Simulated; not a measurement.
# B2Fe2Ho, PBE: a self-consistent calculation at fixed positions

Program: an electronic-structure code (development build), plane waves with its own PAW datasets. The cell is strained, with displaced atoms. It was generated, and needn't be a real material.

## Input

Lengths are in Å, energies in eV and positions fractional. Keys for the starting density, mixing and convergence are left out.

```yaml
crystal:
  lattice:
    - [0.089632, 3.546936, -0.066162]
    - [3.465447, 0.089632, 0.038908]
    - [1.725554, 1.906684, -4.754029]
  atoms:
    - { symbol: B, position: [0.370828, 0.392483, 0.245896] }
    - { symbol: B, position: [0.622326, 0.57131, 0.763697] }
    - { symbol: Fe, position: [0.779183, 0.217252, 0.50068] }
    - { symbol: Fe, position: [0.254977, 0.707858, 0.515615] }
    - { symbol: Ho, position: [0.024556, 0.993062, 0.972137] }
kpoints:
  mp_grid: { grid: [6, 6, 4], shift: [0.0, 0.5, 0.0] }
magnetization:
  spin_polarized: true
scf:
  occupations: { method: fermi_dirac }
hamiltonian:
  pseudopotentials: { kind: paw }
  xc: pbe
basis:
  ecutwfc: 420
```

## Result

- Free energy: -20593.5147 eV per cell, -4118.7029 eV per atom (its zero depends on the PAW datasets)
- Energy extrapolated to zero smearing: -20593.4361 eV per cell
- Valence electrons: 59
- k-points at the start of the run: 72
- Spin: collinear
- Total spin moment of the cell: about 6.2 μB

Electrons near each atom are the smooth valence density's integral over a sphere (radii in Å: B 1.15, Fe 1.40, Ho 1.40). The spheres may overlap, only waves up to 11 Å⁻¹ are summed, and the values aren't ionic charges. The spin moments are the program's own, from other spheres that don't overlap.

| Atom | Electrons | Spin moment, μB |
|---|---|---|
| B 1 | 2.89 | -0.08 |
| B 2 | 2.96 | -0.08 |
| Fe 3 | 16.35 | 1.27 |
| Fe 4 | 16.38 | 1.22 |
| Ho 5 | 19.07 | 3.74 |

Long-wave Fourier components of the smooth valence density, as its integral over the cell times exp(-iG·r), in electrons:

| h k l | d, Å | Re | Im |
|---|---|---|---|
| 0 0 1 | 4.737 | -10.5 | 4.42 |
| 1 0 1 | 3.360 | 11.4 | 0.43 |
| 1 0 0 | 3.276 | 13.8 | -2.45 |
| 0 1 0 | 3.276 | 10.9 | 0.16 |
| 0 1 1 | 3.227 | 11.7 | 2.85 |
| 1 1 1 | 2.542 | -6.63 | -0.59 |
| 1 -1 0 | 2.414 | -5.77 | 4.28 |
| 1 0 2 | 2.403 | 11.9 | 2.21 |
| 0 0 2 | 2.369 | 27.8 | 1.93 |
| 0 1 -1 | 2.361 | 13.2 | -0.90 |
| 1 0 -1 | 2.314 | 9.03 | -3.29 |
| 0 1 2 | 2.306 | 12.5 | 4.35 |
| 1 1 2 | 2.249 | 28.7 | 2.96 |
| 1 1 0 | 2.231 | 28.9 | 1.23 |

This state isn't known to be the ground state. An open f shell has many self-consistent states, and a run often ends in a higher one.
